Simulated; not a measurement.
# VSe4Cu2Fe, r2SCAN with spin-orbit coupling: a self-consistent calculation at fixed positions

Program: an electronic-structure code (development build), plane waves with its own PAW datasets. The cell is a known structure type with other elements put in, at an estimated volume. It was generated, and needn't be a real material.

## Input

Lengths are in Å, energies in eV and positions fractional. Keys for the starting density, mixing and convergence are left out.

```yaml
crystal:
  lattice:
    - [0.0, 5.564307, 0.0]
    - [5.564307, 0.0, 0.0]
    - [2.782154, 2.782154, -5.545427]
  atoms:
    - { symbol: V, position: [0.5, 0.5, 0.0], spin: 2, spin_axis: [0.40917, 0.40917, -0.81557] }
    - { symbol: Se, position: [0.6301, 0.6301, 0.2572] }
    - { symbol: Se, position: [0.3699, 0.8873, 0.7428] }
    - { symbol: Se, position: [0.1127, 0.1127, 0.2572] }
    - { symbol: Se, position: [0.8873, 0.3699, 0.7428] }
    - { symbol: Cu, position: [0.75, 0.25, 0.5], spin: -1, spin_axis: [0.40917, 0.40917, -0.81557] }
    - { symbol: Cu, position: [0.25, 0.75, 0.5], spin: 1, spin_axis: [0.40917, 0.40917, -0.81557] }
    - { symbol: Fe, position: [0.0, 0.0, 0.0], spin: -4, spin_axis: [0.40917, 0.40917, -0.81557] }
kpoints:
  mp_grid: { grid: [4, 4, 3], shift: [0.0, 0.0, 0.5] }
magnetization:
  noncollinear: true
  spin_orbit: true
scf:
  occupations: { method: gaussian, width: 0.1142 }
hamiltonian:
  pseudopotentials: { kind: paw_fr }
  xc: r2scan
basis:
  ecutwfc: 500
```

## Result

- Free energy: -42562.7277 eV per cell, -5320.3410 eV per atom (its zero depends on the PAW datasets)
- Energy extrapolated to zero smearing: -42562.7220 eV per cell
- Valence electrons: 131
- k-points at the start of the run: 48
- Spin: spinor wavefunctions
- Total spin moment of the cell: about (-1.2, -1.2, 2.4) μB

Electrons near each atom are the smooth valence density's integral over a sphere (radii in Å: V 1.40, Se 1.40, Cu 1.40, Fe 1.40). The spheres may overlap, only waves up to 11 Å⁻¹ are summed, and the values aren't ionic charges. The spin moments are the program's own, under a smooth weight round each atom that overlaps its neighbours', so an atom can show some of a neighbour's spin and they needn't add up to the total.

| Atom | Electrons | Spin moment (x, y, z), μB |
|---|---|---|
| V 1 | 11.93 | 0.62, 0.62, -1.23 |
| Se 2 | 15.24 | -0.06, -0.06, 0.11 |
| Se 3 | 15.23 | -0.06, -0.06, 0.11 |
| Se 4 | 15.24 | -0.06, -0.06, 0.11 |
| Se 5 | 15.23 | -0.06, -0.06, 0.11 |
| Cu 6 | 18.64 | -0.07, -0.07, 0.14 |
| Cu 7 | 18.64 | -0.07, -0.07, 0.14 |
| Fe 8 | 15.38 | -1.39, -1.39, 2.77 |

Long-wave Fourier components of the smooth valence density, as its integral over the cell times exp(-iG·r), in electrons:

| h k l | d, Å | Re | Im |
|---|---|---|---|
| 0 0 1 | 5.545 | -12.1 | 0.00 |
| 0 1 1 | 4.973 | 5.17 | 0.00 |
| 1 0 1 | 4.973 | 5.17 | 0.00 |
| 0 1 0 | 4.973 | 5.17 | 0.00 |
| 1 0 0 | 4.973 | 5.17 | 0.00 |
| 1 -1 0 | 3.935 | -9.60 | 0.00 |
| 1 1 1 | 3.935 | -9.60 | 0.00 |
| 1 1 2 | 3.209 | 50.3 | 45.4 |
| 1 -1 1 | 3.209 | 50.3 | -45.4 |
| 1 -1 -1 | 3.209 | 50.3 | 45.4 |
| 1 1 0 | 3.209 | 50.3 | -45.4 |
| 0 1 2 | 3.079 | 1.20 | 0.00 |
| 1 0 2 | 3.079 | 1.20 | 0.00 |
| 0 1 -1 | 3.079 | 1.20 | 0.00 |

This state isn't known to be the ground state.
